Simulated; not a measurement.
# Cu2Yb4Ni4, r2SCAN: a self-consistent calculation at fixed positions

Program: an electronic-structure code (development build), plane waves with its own PAW datasets. The cell is a known structure type with other elements put in, at an estimated volume. It was generated, and needn't be a real material.

## Input

Lengths are in Å, energies in eV and positions fractional. Keys for the starting density, mixing and convergence are left out.

```yaml
crystal:
  lattice:
    - [6.812892, 0.0, 0.0]
    - [0.0, 6.812892, 0.0]
    - [0.0, 0.0, 3.432668]
  atoms:
    - { symbol: Cu, position: [0.0, 0.0, 0.0] }
    - { symbol: Cu, position: [0.5, 0.5, 0.0] }
    - { symbol: Yb, position: [0.17621, 0.67621, 0.5] }
    - { symbol: Yb, position: [0.32379, 0.17621, 0.5] }
    - { symbol: Yb, position: [0.82379, 0.32379, 0.5] }
    - { symbol: Yb, position: [0.67621, 0.82379, 0.5] }
    - { symbol: Ni, position: [0.3815, 0.8815, 0.0] }
    - { symbol: Ni, position: [0.1185, 0.3815, 0.0] }
    - { symbol: Ni, position: [0.6185, 0.1185, 0.0] }
    - { symbol: Ni, position: [0.8815, 0.6185, 0.0] }
kpoints:
  mp_grid: { grid: [3, 3, 5], shift: [0.0, 0.0, 0.5] }
magnetization:
  spin_polarized: false
scf:
  occupations: { method: fermi_dirac }
  lower_state_search: standard
hamiltonian:
  pseudopotentials: { kind: paw }
  xc: r2scan
basis:
  ecutwfc: 500
```

## Result

- Free energy: -91868.0262 eV per cell, -9186.8026 eV per atom (its zero depends on the PAW datasets)
- Energy extrapolated to zero smearing: -91867.7759 eV per cell
- Valence electrons: 206
- k-points at the start of the run: 9
- Spin: not polarised

Electrons near each atom are the smooth valence density's integral over a sphere (radii in Å: Cu 1.40, Yb 1.40, Ni 1.38). The spheres may overlap, only waves up to 11 Å⁻¹ are summed, and the values aren't ionic charges.

| Atom | Electrons |
|---|---|
| Cu 1 | 18.55 |
| Cu 2 | 18.55 |
| Yb 3 | 22.33 |
| Yb 4 | 22.33 |
| Yb 5 | 22.33 |
| Yb 6 | 22.33 |
| Ni 7 | 17.96 |
| Ni 8 | 17.96 |
| Ni 9 | 17.96 |
| Ni 10 | 17.96 |

Long-wave Fourier components of the smooth valence density, as its integral over the cell times exp(-iG·r), in electrons:

| h k l | d, Å | Re | Im |
|---|---|---|---|
| 1 1 0 | 4.817 | -17.0 | 0.00 |
| 1 -1 0 | 4.817 | -17.0 | 0.00 |
| 0 0 1 | 3.433 | 18.3 | 0.00 |
| 0 2 0 | 3.406 | -6.82 | 0.00 |
| 2 0 0 | 3.406 | -6.82 | 0.00 |
| 1 2 0 | 3.047 | -10.3 | 0.00 |
| 1 -2 0 | 3.047 | 10.3 | 0.00 |
| 2 1 0 | 3.047 | 10.3 | 0.00 |
| 2 -1 0 | 3.047 | -10.3 | 0.00 |
| 1 1 1 | 2.796 | 12.3 | 0.00 |
| 1 1 -1 | 2.796 | 12.3 | 0.00 |
| 1 -1 1 | 2.796 | 12.3 | 0.00 |
| 1 -1 -1 | 2.796 | 12.3 | 0.00 |
| 0 2 1 | 2.418 | 63.9 | 0.00 |

This state isn't known to be the ground state.
